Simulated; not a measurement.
# Ga2Lu3Al2O6B2, r2SCAN: a self-consistent calculation at fixed positions

Program: an electronic-structure code (development build), plane waves with its own PAW datasets. The cell is a stack of two films. It was generated, and needn't be a real material.

## Input

Lengths are in Å, energies in eV and positions fractional. Keys for the starting density, mixing and convergence are left out.

```yaml
crystal:
  lattice:
    - [4.632204, -0.105886, 0.0601]
    - [2.199095, 5.089461, 0.074605]
    - [0.133215, 0.089375, 10.279572]
  atoms:
    - { symbol: Ga, position: [0.579962, 0.416727, 0.299985] }
    - { symbol: Ga, position: [0.766247, 0.03392, 0.387275] }
    - { symbol: Lu, position: [0.233045, 0.098646, 0.130999] }
    - { symbol: Al, position: [0.513815, 0.529371, 0.029451] }
    - { symbol: Al, position: [0.953204, 0.659248, 0.239618] }
    - { symbol: Lu, position: [0.231301, 0.723412, 0.658643] }
    - { symbol: Lu, position: [0.577629, 0.056029, 0.898249] }
    - { symbol: O, position: [0.287033, 0.339173, 0.537207] }
    - { symbol: O, position: [0.565803, 0.779408, 0.533346] }
    - { symbol: O, position: [0.858436, 0.055701, 0.538616] }
    - { symbol: O, position: [0.189181, 0.113483, 0.783946] }
    - { symbol: O, position: [0.920145, 0.670944, 0.777264] }
    - { symbol: O, position: [0.622437, 0.399748, 0.778766] }
    - { symbol: B, position: [0.570675, 0.054085, 0.538839] }
    - { symbol: B, position: [0.898841, 0.39639, 0.774193] }
kpoints:
  mp_grid: { grid: [4, 4, 2], shift: [0.5, 0.5, 0.0] }
magnetization:
  spin_polarized: false
scf:
  occupations: { method: fermi_dirac }
  lower_state_search: "off"
hamiltonian:
  pseudopotentials: { kind: paw }
  xc: r2scan
total_charge: 1
basis:
  ecutwfc: 500
```

## Result

- Free energy: -56628.5928 eV per cell, -3775.2395 eV per atom (its zero depends on the PAW datasets)
- Energy extrapolated to zero smearing: -56628.5377 eV per cell
- Valence electrons: 148
- k-points at the start of the run: 16
- Spin: not polarised

Electrons near each atom are the smooth valence density's integral over a sphere (radii in Å: Ga 1.40, Lu 1.40, Al 1.40, O 0.95, B 1.15). The spheres may overlap, only waves up to 11 Å⁻¹ are summed, and the values aren't ionic charges.

| Atom | Electrons |
|---|---|
| Ga 1 | 12.06 |
| Ga 2 | 13.49 |
| Lu 3 | 22.71 |
| Al 4 | 1.81 |
| Al 5 | 1.92 |
| Lu 6 | 23.07 |
| Lu 7 | 22.90 |
| O 8 | 5.58 |
| O 9 | 5.74 |
| O 10 | 6.08 |
| O 11 | 5.71 |
| O 12 | 5.82 |
| O 13 | 5.98 |
| B 14 | 4.58 |
| B 15 | 4.35 |

Long-wave Fourier components of the smooth valence density, as its integral over the cell times exp(-iG·r), in electrons:

| h k l | d, Å | Re | Im |
|---|---|---|---|
| 0 0 1 | 10.276 | -4.33 | 18.4 |
| 0 0 2 | 5.138 | -12.1 | -5.29 |
| 0 1 0 | 5.138 | 33.0 | -10.1 |
| 0 1 1 | 4.629 | -6.56 | -23.8 |
| 0 1 -1 | 4.562 | 40.3 | -16.3 |
| 1 0 0 | 4.294 | -21.8 | -10.4 |
| 1 1 0 | 4.149 | 5.06 | 12.6 |
| 1 0 1 | 3.986 | -2.29 | -5.74 |
| 1 0 -1 | 3.938 | -13.8 | -6.32 |
| 1 1 1 | 3.889 | -43.7 | -12.6 |
| 1 1 -1 | 3.806 | -13.5 | -15.9 |
| 0 1 2 | 3.667 | 38.8 | 2.03 |
| 0 1 -2 | 3.600 | 3.22 | -10.9 |
| 0 0 3 | 3.425 | -9.62 | 3.10 |

This state isn't known to be the ground state.
